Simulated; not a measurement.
# Pt3Ce3Mg3, PBE: a self-consistent calculation at fixed positions

Program: an electronic-structure code (development build), plane waves with its own PAW datasets. The cell is a slab in vacuum. It was generated, and needn't be a real material.

## Input

Lengths are in Å, energies in eV and positions fractional. Keys for the starting density, mixing and convergence are left out.

```yaml
crystal:
  lattice:
    - [13.395127, 0.0, 0.0]
    - [-0.077019, 4.251296, 0.0]
    - [0.0, 0.0, 19.96243573]
  atoms:
    - { symbol: Pt, position: [0.947282, 0.0245, 0.42863988] }
    - { symbol: Ce, position: [0.747214, 0.029968, 0.50853416], spin: 1.0 }
    - { symbol: Ce, position: [0.442337, 0.999167, 0.45465821], spin: 1.0 }
    - { symbol: Ce, position: [0.160218, 0.038952, 0.50420784], spin: 1.0 }
    - { symbol: Mg, position: [0.559608, 0.529658, 0.56885965] }
    - { symbol: Mg, position: [0.940953, 0.50942, 0.52130436] }
    - { symbol: Mg, position: [0.323181, 0.511941, 0.57420026] }
    - { symbol: Pt, position: [0.277793, 0.52235, 0.42722954] }
    - { symbol: Pt, position: [0.601977, 0.533138, 0.42579974] }
kpoints:
  mp_grid: { grid: [2, 4, 1], shift: [0.0, 0.5, 0.0] }
magnetization:
  spin_polarized: true
scf:
  occupations: { method: gaussian, width: 0.198 }
hamiltonian:
  pseudopotentials: { kind: paw }
  xc: pbe
efield:
  axis: 3
  dipole_correction: true
  amplitude: 0.071
basis:
  ecutwfc: 420
```

## Result

- Free energy: -63064.6850 eV per cell, -7007.1872 eV per atom (its zero depends on the PAW datasets)
- Energy extrapolated to zero smearing: -63064.4646 eV per cell
- Valence electrons: 120
- k-points at the start of the run: 4
- Spin: collinear
- Total spin moment of the cell: about 4.0 μB

Electrons near each atom are the smooth valence density's integral over a sphere (radii in Å: Pt 1.40, Ce 1.40, Mg 1.40). The spheres may overlap, only waves up to 11 Å⁻¹ are summed, and the values aren't ionic charges. The spin moments are the program's own, from other spheres that don't overlap.

| Atom | Electrons | Spin moment, μB |
|---|---|---|
| Pt 1 | 16.77 | -0.05 |
| Ce 2 | 9.23 | 1.17 |
| Ce 3 | 9.26 | 1.02 |
| Ce 4 | 9.27 | 1.14 |
| Mg 5 | 8.81 | 0.01 |
| Mg 6 | 8.87 | 0.00 |
| Mg 7 | 8.81 | 0.03 |
| Pt 8 | 16.85 | -0.04 |
| Pt 9 | 16.81 | -0.04 |

Long-wave Fourier components of the smooth valence density, as the integral over the cell of the density times exp(-iG·r), in electrons:

| h k l | d, Å | Re | Im |
|---|---|---|---|
| 0 0 1 | 19.962 | -110 | -16.1 |
| 1 0 0 | 13.393 | -9.50 | -4.95 |
| 1 0 1 | 11.122 | 7.66 | 3.08 |
| 1 0 -1 | 11.122 | 7.50 | 5.09 |
| 0 0 2 | 9.981 | 83.2 | 27.5 |
| 1 0 2 | 8.003 | -2.35 | -0.19 |
| 1 0 -2 | 8.003 | -2.56 | -3.33 |
| 2 0 0 | 6.697 | 3.60 | 4.58 |
| 0 0 3 | 6.654 | -47.4 | -31.3 |
| 2 0 1 | 6.349 | -2.85 | -6.41 |
| 2 0 -1 | 6.349 | -3.39 | -1.98 |
| 1 0 3 | 5.959 | -5.02 | -2.66 |
| 1 0 -3 | 5.959 | -3.59 | 0.05 |
| 2 0 2 | 5.561 | 1.18 | 7.00 |

This state isn't known to be the ground state. An open f shell has many self-consistent states, and a run often ends in a higher one.
